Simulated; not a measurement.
# Pd4As8, PBE with spin-orbit coupling: a self-consistent calculation at fixed positions

Program: an electronic-structure code (development build), plane waves with its own PAW datasets. The cell is strained, with displaced atoms. It was generated, and needn't be a real material.

## Input

Lengths are in Å, energies in eV and positions fractional. Keys for the starting density, mixing and convergence are left out.

```yaml
crystal:
  lattice:
    - [6.10312, -0.015302, 0.024655]
    - [-0.015302, 6.084752, 0.024578]
    - [0.024655, 0.024578, 6.015633]
  atoms:
    - { symbol: Pd, position: [0.001851, 0.006018, 0.001851] }
    - { symbol: Pd, position: [0.500976, 0.990389, 0.494806] }
    - { symbol: Pd, position: [0.509804, 0.495521, 0.996491] }
    - { symbol: Pd, position: [0.974296, 0.479134, 0.44768] }
    - { symbol: As, position: [0.368934, 0.405914, 0.401224] }
    - { symbol: As, position: [0.123793, 0.602716, 0.906012] }
    - { symbol: As, position: [0.861873, 0.11933, 0.611512] }
    - { symbol: As, position: [0.601895, 0.886573, 0.133937] }
    - { symbol: As, position: [0.652035, 0.641569, 0.626687] }
    - { symbol: As, position: [0.891119, 0.375077, 0.134604] }
    - { symbol: As, position: [0.151825, 0.887282, 0.384388] }
    - { symbol: As, position: [0.394415, 0.14444, 0.895116] }
kpoints:
  mp_grid: { grid: [3, 3, 3], shift: [0.5, 0.0, 0.5] }
magnetization:
  noncollinear: true
  spin_orbit: true
scf:
  occupations: { method: cold, width: 0.0253 }
hamiltonian:
  pseudopotentials: { kind: paw_fr }
  xc: pbe
basis:
  ecutwfc: 420
```

## Result

- Free energy: -66750.8759 eV per cell, -5562.5730 eV per atom (its zero depends on the PAW datasets)
- Energy extrapolated to zero smearing: -66750.8759 eV per cell
- Valence electrons: 192
- k-points at the start of the run: 14
- Spin: spinor wavefunctions, with every site's spin moment under 0.01 μB

Electrons near each atom are the smooth valence density's integral over a sphere (radii in Å: Pd 1.40, As 1.40). The spheres may overlap, only waves up to 11 Å⁻¹ are summed, and the values aren't ionic charges.

| Atom | Electrons |
|---|---|
| Pd 1 | 17.39 |
| Pd 2 | 17.69 |
| Pd 3 | 17.55 |
| Pd 4 | 17.83 |
| As 5 | 13.95 |
| As 6 | 14.00 |
| As 7 | 14.05 |
| As 8 | 14.14 |
| As 9 | 14.10 |
| As 10 | 14.67 |
| As 11 | 14.06 |
| As 12 | 14.13 |

Long-wave Fourier components of the smooth valence density, as the integral over the cell of the density times exp(-iG·r), in electrons:

| h k l | d, Å | Re | Im |
|---|---|---|---|
| 1 0 0 | 6.103 | -1.96 | 2.71 |
| 0 1 0 | 6.085 | -1.24 | -2.86 |
| 0 0 1 | 6.015 | -0.06 | -8.32 |
| 1 -1 0 | 4.320 | -4.44 | 4.13 |
| 1 0 1 | 4.302 | -2.78 | -9.21 |
| 1 1 0 | 4.298 | -3.79 | -5.36 |
| 0 1 1 | 4.295 | -2.09 | -0.17 |
| 1 0 -1 | 4.267 | 4.23 | 1.26 |
| 0 1 -1 | 4.260 | -3.27 | -4.98 |
| 1 1 1 | 3.516 | 10.7 | 9.13 |
| 1 -1 -1 | 3.509 | 15.6 | -13.2 |
| 1 -1 1 | 3.509 | 20.2 | 7.89 |
| 1 1 -1 | 3.478 | 23.3 | 3.09 |
| 2 0 0 | 3.051 | 44.8 | 2.77 |

This state isn't known to be the ground state.
